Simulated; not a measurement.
# Y2C2I2, r2SCAN: a self-consistent calculation at fixed positions

Program: an electronic-structure code (development build), plane waves with its own PAW datasets. The cell is strained, with displaced atoms. It was generated, and needn't be a real material.

## Input

Lengths are in Å, energies in eV and positions fractional. Keys for the starting density, mixing and convergence are left out.

```yaml
crystal:
  lattice:
    - [0.000192, 3.819729, 0.000695]
    - [3.544077, -1.909686, -0.000779]
    - [0.536077, -0.001843, -10.271938]
  atoms:
    - { symbol: "Y", position: [0.15042, 0.294779, 0.870517] }
    - { symbol: "Y", position: [0.849383, 0.707662, 0.145547] }
    - { symbol: C, position: [0.422678, 0.831031, 0.96802] }
    - { symbol: C, position: [0.576511, 0.153835, 0.026074] }
    - { symbol: I, position: [0.186897, 0.342265, 0.334655] }
    - { symbol: I, position: [0.817556, 0.647821, 0.662971] }
kpoints:
  mp_grid: { grid: [5, 5, 2], shift: [0.0, 0.0, 0.5] }
magnetization:
  spin_polarized: false
scf:
  occupations: { method: fermi_dirac }
  lower_state_search: "off"
hamiltonian:
  pseudopotentials: { kind: paw }
  xc: r2scan
basis:
  ecutwfc: 500
```

## Result

- Free energy: -23284.8722 eV per cell, -3880.8120 eV per atom (its zero depends on the PAW datasets)
- Energy extrapolated to zero smearing: -23284.8569 eV per cell
- Valence electrons: 64
- k-points at the start of the run: 25
- Spin: not polarised

Electrons near each atom are the smooth valence density's integral over a sphere (radii in Å: Y 1.40, C 1.06, I 1.40). The spheres may overlap, only waves up to 11 Å⁻¹ are summed, and the values aren't ionic charges.

| Atom | Electrons |
|---|---|
| Y 1 | 9.01 |
| Y 2 | 8.93 |
| C 3 | 4.30 |
| C 4 | 4.27 |
| I 5 | 15.23 |
| I 6 | 15.19 |

Long-wave Fourier components of the smooth valence density, as the integral over the cell of the density times exp(-iG·r), in electrons:

| h k l | d, Å | Re | Im |
|---|---|---|---|
| 0 0 1 | 10.272 | 4.09 | -0.61 |
| 0 0 2 | 5.136 | -9.33 | 0.24 |
| 0 1 0 | 3.539 | -13.9 | -0.27 |
| 0 0 3 | 3.424 | 17.0 | 2.33 |
| 0 1 1 | 3.401 | -0.88 | -0.63 |
| 1 0 0 | 3.362 | 11.0 | -0.14 |
| 1 -1 0 | 3.361 | 14.4 | -0.24 |
| 0 1 -1 | 3.294 | 14.8 | 0.14 |
| 1 -1 -1 | 3.219 | -14.0 | 2.05 |
| 1 0 1 | 3.218 | -14.0 | -0.52 |
| 1 0 -1 | 3.172 | 4.86 | -0.34 |
| 1 -1 1 | 3.171 | 2.95 | -0.14 |
| 0 1 2 | 2.988 | 30.9 | -0.14 |
| 0 1 -2 | 2.846 | -14.0 | -0.93 |

This state isn't known to be the ground state.
